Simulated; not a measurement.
# Ti4Si4, a composed functional: a self-consistent calculation at fixed positions

Program: an electronic-structure code (development build), plane waves with its own PAW datasets. The cell is a known structure type with other elements put in, at an estimated volume. It was generated, and needn't be a real material.

## Input

Lengths are in Å, energies in eV and positions fractional. Keys for the starting density, mixing and convergence are left out.

```yaml
crystal:
  lattice:
    - [4.656147, 0.0, 0.0]
    - [0.0, 4.656147, 0.0]
    - [0.0, 0.0, 4.656147]
  atoms:
    - { symbol: Ti, position: [0.13652, 0.13652, 0.13652] }
    - { symbol: Ti, position: [0.36348, 0.86348, 0.63652] }
    - { symbol: Ti, position: [0.63652, 0.36348, 0.86348] }
    - { symbol: Ti, position: [0.86348, 0.63652, 0.36348] }
    - { symbol: Si, position: [0.8424, 0.8424, 0.8424] }
    - { symbol: Si, position: [0.6576, 0.1576, 0.3424] }
    - { symbol: Si, position: [0.3424, 0.6576, 0.1576] }
    - { symbol: Si, position: [0.1576, 0.3424, 0.6576] }
kpoints:
  mp_grid: { grid: [4, 4, 4], shift: [0.5, 0.5, 0.5] }
magnetization:
  spin_polarized: false
scf:
  occupations: { method: fermi_dirac, width: 0.0326 }
  lower_state_search: "off"
hamiltonian:
  pseudopotentials: { kind: paw }
  xc: { exchange: r2scan, correlation: pbesol }
basis:
  ecutwfc: 500
```

## Result

- Free energy: -12597.6862 eV per cell, -1574.7108 eV per atom (its zero depends on the PAW datasets)
- Energy extrapolated to zero smearing: -12597.6700 eV per cell
- Valence electrons: 64
- k-points at the start of the run: 4
- Spin: not polarised

Electrons near each atom are the smooth valence density's integral over a sphere (radii in Å: Ti 1.40, Si 1.40). The spheres may overlap, only waves up to 11 Å⁻¹ are summed, and the values aren't ionic charges.

| Atom | Electrons |
|---|---|
| Ti 1 | 11.62 |
| Ti 2 | 11.62 |
| Ti 3 | 11.62 |
| Ti 4 | 11.62 |
| Si 5 | 4.00 |
| Si 6 | 4.00 |
| Si 7 | 4.00 |
| Si 8 | 4.00 |

Long-wave Fourier components of the smooth valence density, as its integral over the cell times exp(-iG·r), in electrons:

| h k l | d, Å | Re | Im |
|---|---|---|---|
| 0 1 1 | 3.292 | 0.00 | -13.1 |
| 0 1 -1 | 3.292 | 0.00 | -13.1 |
| 1 0 1 | 3.292 | 0.00 | -13.1 |
| 1 0 -1 | 3.292 | 0.00 | 13.1 |
| 1 1 0 | 3.292 | 0.00 | -13.1 |
| 1 -1 0 | 3.292 | 0.00 | -13.1 |
| 1 1 1 | 2.688 | 8.10 | 9.60 |
| 1 1 -1 | 2.688 | 8.10 | -9.60 |
| 1 -1 1 | 2.688 | 8.10 | -9.60 |
| 1 -1 -1 | 2.688 | 8.10 | 9.60 |
| 0 0 2 | 2.328 | -3.91 | 0.00 |
| 0 2 0 | 2.328 | -3.91 | 0.00 |
| 2 0 0 | 2.328 | -3.91 | 0.00 |
| 0 1 2 | 2.082 | 0.00 | -12.8 |

This state isn't known to be the ground state.
